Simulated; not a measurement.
# O4HoBrBi2, BLYP +U: a self-consistent calculation at fixed positions

Program: an electronic-structure code (development build), plane waves with its own PAW datasets. The cell is a known structure type with other elements put in, at an estimated volume. It was generated, and needn't be a real material.

## Input

Lengths are in Å, energies in eV and positions fractional. Keys for the starting density, mixing and convergence are left out.

```yaml
crystal:
  lattice:
    - [3.918591, 0.0, 0.0]
    - [0.0, 3.918591, 0.0]
    - [0.0, 0.0, 9.044939]
  atoms:
    - { symbol: O, position: [0.5, 0.0, 0.846] }
    - { symbol: O, position: [0.0, 0.5, 0.846] }
    - { symbol: O, position: [0.5, 0.0, 0.154] }
    - { symbol: O, position: [0.0, 0.5, 0.154] }
    - { symbol: Ho, position: [0.0, 0.0, 0.0] }
    - { symbol: Br, position: [0.0, 0.0, 0.5] }
    - { symbol: Bi, position: [0.5, 0.5, 0.7193] }
    - { symbol: Bi, position: [0.5, 0.5, 0.2807] }
kpoints:
  mp_grid: { grid: [5, 5, 2], shift: [0.5, 0.5, 0.0] }
magnetization:
  spin_polarized: true
scf:
  occupations: { method: fermi_dirac }
hamiltonian:
  pseudopotentials: { kind: paw }
  xc: blyp
  hubbard:
    projectors: all-electron-ortho-atomic
    sites:
      - { species: Ho, l: f, u_eff: 5.0 }
      - { species: O, l: p, u_eff: 3.94 }
    double_counting: amf
basis:
  ecutwfc: 420
```

## Result

- Free energy: -41274.7951 eV per cell, -5159.3494 eV per atom (its zero depends on the PAW datasets)
- Energy extrapolated to zero smearing: -41274.7951 eV per cell
- Valence electrons: 82
- k-points at the start of the run: 26 (the crystal's symmetry wasn't imposed)
- Spin: collinear, with every site's spin moment under 0.01 μB

Electrons near each atom are the smooth valence density's integral over a sphere (radii in Å: O 0.95, Ho 1.40, Br 1.40, Bi 1.40). The spheres may overlap, only waves up to 11 Å⁻¹ are summed, and the values aren't ionic charges.

| Atom | Electrons |
|---|---|
| O 1 | 5.69 |
| O 2 | 5.69 |
| O 3 | 5.69 |
| O 4 | 5.69 |
| Ho 5 | 18.75 |
| Br 6 | 6.11 |
| Bi 7 | 12.70 |
| Bi 8 | 12.70 |

Long-wave Fourier components of the smooth valence density, as its integral over the cell times exp(-iG·r), in electrons:

| h k l | d, Å | Re | Im |
|---|---|---|---|
| 0 0 1 | 9.045 | 21.3 | 0.00 |
| 0 0 2 | 4.522 | -6.24 | 0.00 |
| 0 1 0 | 3.919 | 0.26 | 0.00 |
| 1 0 0 | 3.919 | 0.26 | 0.00 |
| 0 1 1 | 3.596 | 14.8 | 0.00 |
| 0 1 -1 | 3.596 | 14.8 | 0.00 |
| 1 0 1 | 3.596 | 14.8 | 0.00 |
| 1 0 -1 | 3.596 | 14.8 | 0.00 |
| 0 0 3 | 3.015 | 1.50 | 0.00 |
| 0 1 2 | 2.962 | 30.4 | 0.00 |
| 0 1 -2 | 2.962 | 30.4 | 0.00 |
| 1 0 2 | 2.962 | 30.4 | 0.00 |
| 1 0 -2 | 2.962 | 30.4 | 0.00 |
| 1 1 0 | 2.771 | 12.3 | 0.00 |

This state isn't known to be the ground state. An open f shell has many self-consistent states, and a run often ends in a higher one.
